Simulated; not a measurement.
# Bi4O8, r2SCAN: a self-consistent calculation at fixed positions

Program: an electronic-structure code (development build), plane waves with its own PAW datasets. The cell is strained, with displaced atoms. It was generated, and needn't be a real material.

## Input

Lengths are in Å, energies in eV and positions fractional. Keys for the starting density, mixing and convergence are left out.

```yaml
crystal:
  lattice:
    - [11.500751, 0.395536, 0.042854]
    - [0.115949, 3.429196, 0.060389]
    - [-1.230751, 0.084631, 7.315217]
  atoms:
    - { symbol: Bi, position: [0.105148, 0.262684, 0.388033] }
    - { symbol: Bi, position: [0.902846, 0.752943, 0.60576] }
    - { symbol: Bi, position: [0.60399, 0.286839, 0.641137] }
    - { symbol: Bi, position: [0.399446, 0.778883, 0.335463] }
    - { symbol: O, position: [0.513132, 0.233778, 0.360209] }
    - { symbol: O, position: [0.484996, 0.739887, 0.637713] }
    - { symbol: O, position: [0.914556, 0.268674, 0.778442] }
    - { symbol: O, position: [0.079, 0.728287, 0.195549] }
    - { symbol: O, position: [0.903801, 0.255282, 0.403581] }
    - { symbol: O, position: [0.085281, 0.726744, 0.591438] }
    - { symbol: O, position: [0.286634, 0.226527, 0.447818] }
    - { symbol: O, position: [0.720773, 0.725684, 0.554344] }
kpoints:
  mp_grid: { grid: [2, 5, 3], shift: [0.0, 0.5, 0.5] }
magnetization:
  spin_polarized: false
scf:
  occupations: { method: fermi_dirac, width: 0.0111 }
  lower_state_search: "off"
hamiltonian:
  pseudopotentials: { kind: paw }
  xc: r2scan
basis:
  ecutwfc: 500
```

## Result

- Free energy: -54181.2541 eV per cell, -4515.1045 eV per atom (its zero depends on the PAW datasets)
- Energy extrapolated to zero smearing: -54181.2541 eV per cell
- Valence electrons: 108
- k-points at the start of the run: 16
- Spin: not polarised

Electrons near each atom are the smooth valence density's integral over a sphere (radii in Å: Bi 1.40, O 0.95). The spheres may overlap, only waves up to 11 Å⁻¹ are summed, and the values aren't ionic charges.

| Atom | Electrons |
|---|---|
| Bi 1 | 12.79 |
| Bi 2 | 12.93 |
| Bi 3 | 12.89 |
| Bi 4 | 12.81 |
| O 5 | 5.75 |
| O 6 | 5.72 |
| O 7 | 5.60 |
| O 8 | 5.52 |
| O 9 | 5.56 |
| O 10 | 5.62 |
| O 11 | 5.66 |
| O 12 | 5.67 |

Long-wave Fourier components of the smooth valence density, as its integral over the cell times exp(-iG·r), in electrons:

| h k l | d, Å | Re | Im |
|---|---|---|---|
| 1 0 0 | 11.326 | 6.14 | 0.26 |
| 0 0 1 | 7.316 | -59.9 | -1.31 |
| 1 0 -1 | 6.663 | 26.8 | -2.52 |
| 1 0 1 | 5.733 | -25.0 | -0.35 |
| 2 0 0 | 5.663 | 24.8 | 0.70 |
| 2 0 -1 | 4.882 | -8.96 | 0.14 |
| 2 0 1 | 4.161 | -7.22 | -0.26 |
| 3 0 0 | 3.775 | -4.51 | -0.50 |
| 1 0 -2 | 3.661 | -14.8 | 2.10 |
| 0 0 2 | 3.658 | -1.59 | -2.27 |
| 3 0 -1 | 3.604 | 27.1 | -2.56 |
| 0 1 0 | 3.422 | -2.88 | 0.03 |
| 1 1 0 | 3.344 | -0.57 | -2.14 |
| 2 0 -2 | 3.332 | 0.32 | -0.50 |

This state isn't known to be the ground state.
